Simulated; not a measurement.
# Ca2Ir2O6, r2SCAN with spin-orbit coupling: a self-consistent calculation at fixed positions

Program: an electronic-structure code (development build), plane waves with its own PAW datasets. The cell is strained, with displaced atoms. It was generated, and needn't be a real material.

## Input

Lengths are in Å, energies in eV and positions fractional. Keys for the starting density, mixing and convergence are left out.

```yaml
crystal:
  lattice:
    - [3.108591, -0.010378, 0.000126]
    - [1.57057, -4.874648, 0.000346]
    - [-0.000293, 0.000418, -7.344461]
  atoms:
    - { symbol: Ca, position: [0.772155, 0.535565, 0.731959] }
    - { symbol: Ca, position: [0.182908, 0.507371, 0.250106] }
    - { symbol: Ir, position: [0.001415, 0.997486, 0.984367] }
    - { symbol: Ir, position: [0.98958, 0.025691, 0.493809] }
    - { symbol: O, position: [0.026413, 0.853042, 0.743744] }
    - { symbol: O, position: [0.88673, 0.148798, 0.247178] }
    - { symbol: O, position: [0.302207, 0.243213, 0.543441] }
    - { symbol: O, position: [0.607739, 0.775305, 0.045313] }
    - { symbol: O, position: [0.635882, 0.739343, 0.45326] }
    - { symbol: O, position: [0.387278, 0.260338, 0.961368] }
kpoints:
  mp_grid: { grid: [6, 4, 3], shift: [0.0, 0.5, 0.0] }
magnetization:
  noncollinear: true
  spin_orbit: true
scf:
  occupations: { method: gaussian, width: 0.138 }
hamiltonian:
  pseudopotentials: { kind: paw_fr }
  xc: r2scan
basis:
  ecutwfc: 500
```

## Result

- Free energy: -30902.7059 eV per cell, -3090.2706 eV per atom (its zero depends on the PAW datasets)
- Energy extrapolated to zero smearing: -30902.6780 eV per cell
- Valence electrons: 90
- k-points at the start of the run: 36
- Spin: spinor wavefunctions, with every site's spin moment under 0.01 μB

Electrons near each atom are the smooth valence density's integral over a sphere (radii in Å: Ca 1.40, Ir 1.40, O 0.95). The spheres may overlap, only waves up to 11 Å⁻¹ are summed, and the values aren't ionic charges.

| Atom | Electrons |
|---|---|
| Ca 1 | 8.84 |
| Ca 2 | 8.63 |
| Ir 3 | 16.69 |
| Ir 4 | 16.90 |
| O 5 | 5.87 |
| O 6 | 5.80 |
| O 7 | 5.94 |
| O 8 | 5.82 |
| O 9 | 5.75 |
| O 10 | 5.75 |

Long-wave Fourier components of the smooth valence density, as its integral over the cell times exp(-iG·r), in electrons:

| h k l | d, Å | Re | Im |
|---|---|---|---|
| 0 0 1 | 7.345 | -1.11 | 0.48 |
| 0 1 0 | 4.869 | 18.4 | 0.03 |
| 0 1 -1 | 4.059 | 5.41 | 0.79 |
| 0 1 1 | 4.058 | -2.63 | 2.41 |
| 0 0 2 | 3.672 | 16.8 | 0.95 |
| 1 1 0 | 2.967 | 9.46 | -0.16 |
| 1 0 0 | 2.956 | 18.9 | 2.24 |
| 0 1 -2 | 2.932 | 24.2 | -5.82 |
| 0 1 2 | 2.932 | 24.6 | -0.36 |
| 1 1 -1 | 2.751 | -1.56 | 4.05 |
| 1 1 1 | 2.751 | 4.50 | 3.28 |
| 1 0 -1 | 2.742 | 0.49 | -1.28 |
| 1 0 1 | 2.742 | -5.52 | 0.15 |
| 0 0 3 | 2.448 | 1.84 | 1.17 |

A later search on this cell and these settings reached a state 11 meV per atom lower, so the state above isn't the ground state.
